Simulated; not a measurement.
# BaEu2NiF4, PBE: a self-consistent calculation at fixed positions

Program: an electronic-structure code (development build), plane waves with its own PAW datasets. The cell is a crystal's, with a point defect. It was generated, and needn't be a real material.

## Input

Lengths are in Å, energies in eV and positions fractional. Keys for the starting density, mixing and convergence are left out.

```yaml
crystal:
  lattice:
    - [-0.074434, 6.073867, 0.011203]
    - [3.982124, -0.048336, -0.022172]
    - [1.987415, 3.00175, -6.222919]
  atoms:
    - { symbol: Ba, position: [0.990562, 0.995287, 0.010497] }
    - { symbol: Eu, position: [0.684255, 0.219146, 0.596377] }
    - { symbol: Eu, position: [0.292129, 0.822978, 0.40103] }
    - { symbol: Ni, position: [0.499943, 0.506515, 0.005063] }
    - { symbol: F, position: [0.111016, 0.319635, 0.288445] }
    - { symbol: F, position: [0.582078, 0.349178, 0.302941] }
    - { symbol: F, position: [0.885222, 0.640191, 0.701293] }
    - { symbol: F, position: [0.393186, 0.651574, 0.709678] }
kpoints:
  mp_grid: { grid: [4, 5, 3], shift: [0.0, 0.5, 0.5] }
magnetization:
  spin_polarized: false
scf:
  occupations: { method: fermi_dirac }
  lower_state_search: "off"
hamiltonian:
  pseudopotentials: { kind: paw }
  xc: pbe
basis:
  ecutwfc: 420
```

## Result

- Free energy: -32549.0510 eV per cell, -4068.6314 eV per atom (its zero depends on the PAW datasets)
- Energy extrapolated to zero smearing: -32548.1473 eV per cell
- Valence electrons: 90
- k-points at the start of the run: 31
- Spin: not polarised

Electrons near each atom are the smooth valence density's integral over a sphere (radii in Å: Ba 1.40, Eu 1.40, Ni 1.38, F 0.96). The spheres may overlap, only waves up to 11 Å⁻¹ are summed, and the values aren't ionic charges.

| Atom | Electrons |
|---|---|
| Ba 1 | 7.36 |
| Eu 2 | 14.78 |
| Eu 3 | 14.80 |
| Ni 4 | 17.24 |
| F 5 | 6.68 |
| F 6 | 6.70 |
| F 7 | 6.68 |
| F 8 | 6.68 |

Long-wave Fourier components of the smooth valence density, as its integral over the cell times exp(-iG·r), in electrons:

| h k l | d, Å | Re | Im |
|---|---|---|---|
| 0 0 1 | 6.217 | -6.73 | -1.17 |
| 1 0 0 | 5.464 | -19.8 | -0.99 |
| 1 0 1 | 5.449 | -18.0 | -0.24 |
| 0 1 1 | 3.804 | -18.7 | -0.89 |
| 0 1 0 | 3.780 | -16.0 | -0.95 |
| 1 0 -1 | 3.429 | 8.49 | 0.71 |
| 1 0 2 | 3.418 | 6.98 | 1.86 |
| 1 -1 0 | 3.367 | -0.46 | -3.82 |
| 1 1 1 | 3.293 | -2.33 | 0.07 |
| 0 0 2 | 3.109 | 5.69 | -1.12 |
| 2 0 1 | 3.036 | 14.9 | 0.93 |
| 1 -1 -1 | 2.975 | 31.7 | 7.23 |
| 1 -1 1 | 2.947 | 31.6 | 2.14 |
| 1 1 2 | 2.918 | 32.3 | -0.08 |

This state isn't known to be the ground state.
